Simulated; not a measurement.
# CdHf2, LDA: a self-consistent calculation at fixed positions

Program: an electronic-structure code (development build), plane waves with its own PAW datasets. The cell is a known structure type with other elements put in, then strained and with its atoms displaced. It was generated, and needn't be a real material.

## Input

Lengths are in Å, energies in eV and positions fractional. Keys for the starting density, mixing and convergence are left out.

```yaml
crystal:
  lattice:
    - [0.01505, 3.651923, 0.004831]
    - [3.685472, 0.01505, -0.006744]
    - [1.862259, 1.824891, -6.522494]
  atoms:
    - { symbol: Cd, position: [0.905646, 0.013336, 0.988644] }
    - { symbol: Hf, position: [0.218053, 0.390488, 0.24451] }
    - { symbol: Hf, position: [0.591031, 0.569165, 0.737965] }
kpoints:
  mp_grid: { grid: [5, 5, 3], shift: [0.0, 0.0, 0.0] }
magnetization:
  spin_polarized: false
scf:
  occupations: { method: tetrahedron }
  lower_state_search: "off"
hamiltonian:
  pseudopotentials: { kind: paw }
  xc: lda
basis:
  ecutwfc: 420
```

## Result

- Free energy: -39068.3122 eV per cell, -13022.7707 eV per atom (its zero depends on the PAW datasets)
- Valence electrons: 72
- k-points at the start of the run: 38
- Spin: not polarised

Electrons near each atom are the smooth valence density's integral over a sphere (radii in Å: Cd 1.40, Hf 1.40). The spheres may overlap, only waves up to 11 Å⁻¹ are summed, and the values aren't ionic charges.

| Atom | Electrons |
|---|---|
| Cd 1 | 18.95 |
| Hf 2 | 23.65 |
| Hf 3 | 23.67 |

Long-wave Fourier components of the smooth valence density, as its integral over the cell times exp(-iG·r), in electrons:

| h k l | d, Å | Re | Im |
|---|---|---|---|
| 0 0 1 | 6.521 | 17.2 | 1.25 |
| 0 1 1 | 3.550 | -4.41 | -3.76 |
| 0 1 0 | 3.543 | -17.2 | -5.35 |
| 1 0 0 | 3.519 | 0.12 | -0.03 |
| 1 0 1 | 3.514 | -15.8 | -12.0 |
| 0 0 2 | 3.261 | -22.1 | -1.97 |
| 0 1 2 | 2.816 | 40.6 | 7.46 |
| 0 1 -1 | 2.806 | 30.6 | -0.70 |
| 1 0 -1 | 2.800 | 37.2 | 22.2 |
| 1 0 2 | 2.793 | 19.9 | 17.6 |
| 1 1 1 | 2.605 | 32.1 | 28.4 |
| 1 -1 0 | 2.583 | 32.0 | 19.1 |
| 1 1 2 | 2.420 | 11.3 | 9.47 |
| 1 1 0 | 2.418 | 6.29 | 2.32 |

This state isn't known to be the ground state.
